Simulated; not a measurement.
# Sr2Sn4P4, a composed functional: a self-consistent calculation at fixed positions

Program: an electronic-structure code (development build), plane waves with its own PAW datasets. The cell is a known structure type with other elements put in, at an estimated volume. It was generated, and needn't be a real material.

## Input

Lengths are in Å, energies in eV and positions fractional. Keys for the starting density, mixing and convergence are left out.

```yaml
crystal:
  lattice:
    - [2.05055, 3.551656, 0.0]
    - [-2.05055, 3.551656, 0.0]
    - [0.0, 0.0, 17.840715]
  atoms:
    - { symbol: Sr, position: [0.0, 0.0, 0.5] }
    - { symbol: Sr, position: [0.0, 0.0, 0.0] }
    - { symbol: Sn, position: [0.6667, 0.6666, 0.32753] }
    - { symbol: Sn, position: [0.3334, 0.3333, 0.82753] }
    - { symbol: Sn, position: [0.6667, 0.6666, 0.17247] }
    - { symbol: Sn, position: [0.3333, 0.3333, 0.67247] }
    - { symbol: P, position: [0.3333, 0.3334, 0.39116] }
    - { symbol: P, position: [0.6666, 0.6667, 0.89116] }
    - { symbol: P, position: [0.3333, 0.3334, 0.10884] }
    - { symbol: P, position: [0.6667, 0.6667, 0.60884] }
kpoints:
  mp_grid: { grid: [5, 5, 1], shift: [0.0, 0.0, 0.0] }
magnetization:
  spin_polarized: false
scf:
  occupations: { method: fermi_dirac }
  lower_state_search: "off"
hamiltonian:
  pseudopotentials: { kind: paw }
  xc: { exchange: { rpbe: 0.59, slater: 0.41 }, correlation: lda }
basis:
  ecutwfc: 420
```

## Result

- Free energy: -34100.1175 eV per cell, -3410.0118 eV per atom (its zero depends on the PAW datasets)
- Energy extrapolated to zero smearing: -34099.9996 eV per cell
- Valence electrons: 96
- k-points at the start of the run: 9
- Spin: not polarised

Electrons near each atom are the smooth valence density's integral over a sphere (radii in Å: Sr 1.40, Sn 1.40, P 1.39). The spheres may overlap, only waves up to 11 Å⁻¹ are summed, and the values aren't ionic charges.

| Atom | Electrons |
|---|---|
| Sr 1 | 8.11 |
| Sr 2 | 8.11 |
| Sn 3 | 12.35 |
| Sn 4 | 12.35 |
| Sn 5 | 12.35 |
| Sn 6 | 12.35 |
| P 7 | 4.58 |
| P 8 | 4.58 |
| P 9 | 4.58 |
| P 10 | 4.58 |

Long-wave Fourier components of the smooth valence density, as its integral over the cell times exp(-iG·r), in electrons:

| h k l | d, Å | Re | Im |
|---|---|---|---|
| 0 0 2 | 8.920 | -7.65 | 0.00 |
| 0 0 4 | 4.460 | -14.2 | 0.00 |
| 0 1 0 | 3.552 | -12.6 | 0.00 |
| 1 1 0 | 3.552 | -12.6 | 0.00 |
| 1 0 0 | 3.552 | -12.6 | 0.00 |
| 0 1 1 | 3.483 | 22.8 | 0.01 |
| 0 1 -1 | 3.483 | -22.8 | -0.01 |
| 1 1 1 | 3.483 | -22.7 | 0.00 |
| 1 1 -1 | 3.483 | 22.8 | 0.01 |
| 1 0 1 | 3.483 | 22.7 | 0.00 |
| 1 0 -1 | 3.483 | -22.8 | 0.01 |
| 0 1 2 | 3.300 | 19.4 | 0.00 |
| 0 1 -2 | 3.300 | 19.4 | 0.00 |
| 1 1 2 | 3.300 | 19.4 | 0.01 |

This state isn't known to be the ground state.
